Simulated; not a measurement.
# Be2Li2P2, r2SCAN: a self-consistent calculation at fixed positions

Program: an electronic-structure code (development build), plane waves with its own PAW datasets. The cell is strained, with displaced atoms. It was generated, and needn't be a real material.

## Input

Lengths are in Å, energies in eV and positions fractional. Keys for the starting density, mixing and convergence are left out.

```yaml
crystal:
  lattice:
    - [3.66526, 0.008599, -0.13286]
    - [0.008599, 3.477025, -0.02207]
    - [-0.221568, -0.036805, 6.076841]
  atoms:
    - { symbol: Be, position: [0.018392, 0.988365, 0.0002] }
    - { symbol: Be, position: [0.482115, 0.497564, 0.987144] }
    - { symbol: Li, position: [0.500613, 0.003094, 0.654153] }
    - { symbol: Li, position: [0.012206, 0.511525, 0.350784] }
    - { symbol: P, position: [0.511907, 0.992879, 0.217868] }
    - { symbol: P, position: [0.014164, 0.511202, 0.77718] }
kpoints:
  mp_grid: { grid: [5, 5, 3], shift: [0.0, 0.0, 0.0] }
magnetization:
  spin_polarized: false
scf:
  occupations: { method: fermi_dirac }
  lower_state_search: "off"
hamiltonian:
  pseudopotentials: { kind: paw }
  xc: r2scan
basis:
  ecutwfc: 500
```

## Result

- Free energy: -2118.9390 eV per cell, -353.1565 eV per atom (its zero depends on the PAW datasets)
- Energy extrapolated to zero smearing: -2118.9388 eV per cell
- Valence electrons: 20
- k-points at the start of the run: 38
- Spin: not polarised

Electrons near each atom are the smooth valence density's integral over a sphere (radii in Å: Be 1.31, Li 1.40, P 1.39). The spheres may overlap, only waves up to 11 Å⁻¹ are summed, and the values aren't ionic charges.

| Atom | Electrons |
|---|---|
| Be 1 | 2.26 |
| Be 2 | 2.29 |
| Li 3 | 2.79 |
| Li 4 | 2.77 |
| P 5 | 4.79 |
| P 6 | 4.86 |

Long-wave Fourier components of the smooth valence density, as the integral over the cell of the density times exp(-iG·r), in electrons:

| h k l | d, Å | Re | Im |
|---|---|---|---|
| 0 0 1 | 6.064 | 1.49 | 0.18 |
| 1 0 0 | 3.658 | 0.00 | -0.39 |
| 0 1 0 | 3.477 | 0.00 | 0.45 |
| 1 0 -1 | 3.238 | -0.36 | -1.26 |
| 1 0 1 | 3.036 | 0.10 | 0.59 |
| 0 0 2 | 3.032 | -3.63 | 0.02 |
| 0 1 -1 | 3.032 | 0.01 | 0.80 |
| 0 1 1 | 3.001 | 0.20 | -0.67 |
| 1 1 0 | 2.525 | -4.98 | 0.56 |
| 1 -1 0 | 2.515 | -4.98 | 0.11 |
| 1 0 -2 | 2.422 | -0.14 | -3.88 |
| 1 1 -1 | 2.382 | 2.04 | -0.08 |
| 1 -1 -1 | 2.358 | 1.93 | 0.04 |
| 0 1 -2 | 2.299 | 0.08 | 3.56 |

This state isn't known to be the ground state.
